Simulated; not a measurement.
# P4Fe3IrY2, PBE: a self-consistent calculation at fixed positions

Program: an electronic-structure code (development build), plane waves with its own PAW datasets. The cell is a crystal's, with a point defect. It was generated, and needn't be a real material.

## Input

Lengths are in Å, energies in eV and positions fractional. Keys for the starting density, mixing and convergence are left out.

```yaml
crystal:
  lattice:
    - [-0.016784, 7.865095, -0.001234]
    - [3.951584, -0.008392, 0.009693]
    - [1.959043, 1.962877, -5.103373]
  atoms:
    - { symbol: P, position: [0.216194, 0.434015, 0.1808] }
    - { symbol: P, position: [0.682011, 0.351346, 0.259251] }
    - { symbol: P, position: [0.330087, 0.600355, 0.746825] }
    - { symbol: P, position: [0.804605, 0.636256, 0.681192] }
    - { symbol: Fe, position: [0.374039, 0.287503, 0.477589] }
    - { symbol: Ir, position: [0.852693, 0.261756, 0.489412] }
    - { symbol: Fe, position: [0.129186, 0.755844, 0.524854] }
    - { symbol: Fe, position: [0.628382, 0.789612, 0.503152] }
    - { symbol: "Y", position: [0.003471, 0.976492, 0.045772] }
    - { symbol: "Y", position: [0.506385, 0.066501, 0.011371] }
kpoints:
  mp_grid: { grid: [3, 5, 4], shift: [0.0, 0.0, 0.5] }
magnetization:
  spin_polarized: false
scf:
  occupations: { method: fermi_dirac }
  lower_state_search: "off"
hamiltonian:
  pseudopotentials: { kind: paw }
  xc: pbe
basis:
  ecutwfc: 420
```

## Result

- Free energy: -36103.0175 eV per cell, -3610.3017 eV per atom (its zero depends on the PAW datasets)
- Energy extrapolated to zero smearing: -36102.8949 eV per cell
- Valence electrons: 107
- k-points at the start of the run: 30
- Spin: not polarised

Electrons near each atom are the smooth valence density's integral over a sphere (radii in Å: P 1.39, Fe 1.40, Ir 1.40, Y 1.40). The spheres may overlap, only waves up to 11 Å⁻¹ are summed, and the values aren't ionic charges.

| Atom | Electrons |
|---|---|
| P 1 | 4.84 |
| P 2 | 5.35 |
| P 3 | 5.04 |
| P 4 | 5.84 |
| Fe 5 | 15.98 |
| Ir 6 | 16.65 |
| Fe 7 | 15.71 |
| Fe 8 | 16.65 |
| Y 9 | 8.89 |
| Y 10 | 8.95 |

Long-wave Fourier components of the smooth valence density, as its integral over the cell times exp(-iG·r), in electrons:

| h k l | d, Å | Re | Im |
|---|---|---|---|
| 1 0 0 | 7.339 | -2.84 | 1.74 |
| 1 0 1 | 5.149 | 2.08 | -3.53 |
| 0 0 1 | 5.108 | -40.4 | -3.34 |
| 0 1 0 | 3.692 | 4.49 | -0.47 |
| 0 1 1 | 3.679 | 1.21 | -5.37 |
| 2 0 1 | 3.670 | 15.5 | -2.04 |
| 2 0 0 | 3.670 | 0.96 | -1.46 |
| 1 0 -1 | 3.626 | 0.99 | -3.23 |
| 1 -1 0 | 3.488 | -0.54 | -1.46 |
| 1 1 1 | 3.471 | 1.39 | -1.03 |
| 1 1 0 | 3.136 | 1.40 | 9.63 |
| 1 -1 -1 | 3.133 | 0.69 | -0.73 |
| 2 -1 0 | 2.793 | -26.1 | -7.79 |
| 2 1 1 | 2.781 | -26.5 | 1.49 |

This state isn't known to be the ground state.
